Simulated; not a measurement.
# La2Co2AlC, PBE +U with spin-orbit coupling: a self-consistent calculation at fixed positions

Program: an electronic-structure code (development build), plane waves with its own PAW datasets. The cell is strained, with displaced atoms. It was generated, and needn't be a real material.

## Input

Lengths are in Å, energies in eV and positions fractional. Keys for the starting density, mixing and convergence are left out.

```yaml
crystal:
  lattice:
    - [-2.004013, 2.940283, 4.500795]
    - [4.061456, -0.011367, 0.032238]
    - [1.987398, 3.005092, -4.552043]
  atoms:
    - { symbol: La, position: [0.172578, 0.68198, 0.817788] }
    - { symbol: La, position: [0.821841, 0.361897, 0.166433] }
    - { symbol: Co, position: [0.29102, 0.969442, 0.293596], spin: 3, spin_axis: [0.10541, -0.95311, -0.28366] }
    - { symbol: Co, position: [0.675342, 0.970158, 0.72213], spin: 3, spin_axis: [0.10541, -0.95311, -0.28366] }
    - { symbol: Al, position: [0.457123, 0.517255, 0.445251] }
    - { symbol: C, position: [0.001583, 0.980925, 0.992645] }
kpoints:
  mp_grid: { grid: [4, 5, 4], shift: [0.0, 0.5, 0.5] }
magnetization:
  noncollinear: true
  spin_orbit: true
scf:
  occupations: { method: fermi_dirac }
hamiltonian:
  pseudopotentials: { kind: paw_fr }
  xc: pbe
  hubbard:
    projectors: all-electron-ortho-atomic
    sites: [{ species: Co, l: d, u_eff: 4.45 }]
basis:
  ecutwfc: 420
```

## Result

- Free energy: -23546.7564 eV per cell, -3924.4594 eV per atom (its zero depends on the PAW datasets)
- Energy extrapolated to zero smearing: -23546.6960 eV per cell
- Valence electrons: 63
- k-points at the start of the run: 80
- Spin: spinor wavefunctions
- Total spin moment of the cell: about (0.1, -0.1, -0.1) μB

Electrons near each atom are the smooth valence density's integral over a sphere (radii in Å: La 1.40, Co 1.39, Al 1.40, C 1.06). The spheres may overlap, only waves up to 11 Å⁻¹ are summed, and the values aren't ionic charges. The spin moments are the program's own, under a smooth weight round each atom that overlaps its neighbours', so an atom can show some of a neighbour's spin and they needn't add up to the total.

| Atom | Electrons | Spin moment (x, y, z), μB |
|---|---|---|
| La 1 | 8.37 | -0.01, 0.04, 0.00 |
| La 2 | 8.36 | -0.01, 0.04, 0.00 |
| Co 3 | 17.49 | -0.15, 1.09, -0.03 |
| Co 4 | 17.11 | 0.26, -1.52, -0.04 |
| Al 5 | 2.61 | 0.00, 0.02, 0.00 |
| C 6 | 4.13 | 0.00, 0.03, -0.01 |

Eigenvalues of the Hubbard occupation matrices (spin and orbital together):

- Co 3 3d: 0.19 0.66 0.76 0.84 0.86 0.89 0.91 0.92 0.93 0.95
- Co 4 3d: 0.16 0.20 0.82 0.88 0.91 0.92 0.94 0.95 0.96 0.96

Long-wave Fourier components of the smooth valence density, as its integral over the cell times exp(-iG·r), in electrons:

| h k l | d, Å | Re | Im |
|---|---|---|---|
| 0 0 1 | 5.013 | 1.77 | 0.15 |
| 1 0 0 | 4.936 | -2.40 | -1.58 |
| 1 0 -1 | 4.542 | 25.9 | 4.51 |
| 0 1 0 | 3.729 | 23.2 | 6.63 |
| 1 -1 -1 | 3.686 | 25.1 | -1.95 |
| 1 -1 0 | 3.362 | -15.6 | -0.77 |
| 0 1 1 | 3.345 | -11.9 | 0.62 |
| 1 0 1 | 2.972 | -10.2 | -0.16 |
| 0 1 -1 | 2.732 | 0.54 | -1.85 |
| 1 0 -2 | 2.717 | -6.74 | 0.05 |
| 1 1 0 | 2.697 | -2.25 | -2.55 |
| 1 -1 -2 | 2.689 | 4.67 | -0.35 |
| 2 0 -1 | 2.680 | -15.5 | -3.10 |
| 2 -1 -1 | 2.674 | -4.83 | -0.63 |

This state isn't known to be the ground state.
